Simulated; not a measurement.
# Ru3B2, r2SCAN with spin-orbit coupling: a self-consistent calculation at fixed positions

Program: an electronic-structure code (development build), plane waves with its own PAW datasets. The cell is a crystal's, with a point defect. It was generated, and needn't be a real material.

## Input

Lengths are in Å, energies in eV and positions fractional. Keys for the starting density, mixing and convergence are left out.

```yaml
crystal:
  lattice:
    - [2.671238, 4.656796, -0.008134]
    - [-2.678436, 4.660952, -0.023445]
    - [0.00849, -0.01011, 2.961368]
  atoms:
    - { symbol: Ru, position: [0.447006, 0.502515, 0.498825], spin: 2, spin_axis: [0.00287, -0.00341, 0.99999] }
    - { symbol: Ru, position: [0.450356, 0.028303, 0.54051], spin: 2, spin_axis: [0.00287, -0.00341, 0.99999] }
    - { symbol: Ru, position: [0.975244, 0.550643, 0.435692], spin: 2, spin_axis: [0.00287, -0.00341, 0.99999] }
    - { symbol: B, position: [0.323815, 0.293592, 0.004239] }
    - { symbol: B, position: [0.706408, 0.649269, 0.032728] }
kpoints:
  mp_grid: { grid: [4, 4, 6], shift: [0.5, 0.0, 0.5] }
magnetization:
  noncollinear: true
  spin_orbit: true
scf:
  occupations: { method: fermi_dirac }
hamiltonian:
  pseudopotentials: { kind: paw_fr }
  xc: r2scan
basis:
  ecutwfc: 500
```

## Result

- Free energy: -17961.5207 eV per cell, -3592.3041 eV per atom (its zero depends on the PAW datasets)
- Energy extrapolated to zero smearing: -17961.4560 eV per cell
- Valence electrons: 54
- k-points at the start of the run: 96
- Spin: spinor wavefunctions
- Total spin moment of the cell: about (0.0, 0.0, 2.6) μB

Electrons near each atom are the smooth valence density's integral over a sphere (radii in Å: Ru 1.40, B 1.15). The spheres may overlap, only waves up to 11 Å⁻¹ are summed, and the values aren't ionic charges. The spin moments are the program's own, under a smooth weight round each atom that overlaps its neighbours', so an atom can show some of a neighbour's spin and they needn't add up to the total.

| Atom | Electrons | Spin moment (x, y, z), μB |
|---|---|---|
| Ru 1 | 15.33 | 0.00, 0.00, 1.04 |
| Ru 2 | 15.68 | 0.00, 0.00, 0.77 |
| Ru 3 | 15.86 | 0.00, 0.00, 0.43 |
| B 4 | 3.75 | 0.00, 0.00, 0.12 |
| B 5 | 3.56 | 0.00, 0.00, 0.06 |

Long-wave Fourier components of the smooth valence density, as its integral over the cell times exp(-iG·r), in electrons:

| h k l | d, Å | Re | Im |
|---|---|---|---|
| 1 1 0 | 4.659 | -16.1 | 4.13 |
| 0 1 0 | 4.642 | -14.1 | 1.51 |
| 1 0 0 | 4.636 | -13.0 | -5.93 |
| 0 0 1 | 2.961 | -24.7 | -1.82 |
| 1 2 0 | 2.688 | -7.04 | -5.55 |
| 2 1 0 | 2.684 | -5.50 | -1.61 |
| 1 -1 0 | 2.675 | -4.93 | -5.70 |
| 1 1 -1 | 2.507 | 5.40 | -4.00 |
| 0 1 -1 | 2.506 | 5.03 | -6.46 |
| 1 0 1 | 2.497 | 8.21 | -1.05 |
| 1 0 -1 | 2.494 | 5.62 | 8.77 |
| 1 1 1 | 2.491 | 6.59 | -1.53 |
| 0 1 1 | 2.487 | 8.03 | 3.95 |
| 2 2 0 | 2.329 | 19.7 | 3.93 |

This state isn't known to be the ground state.
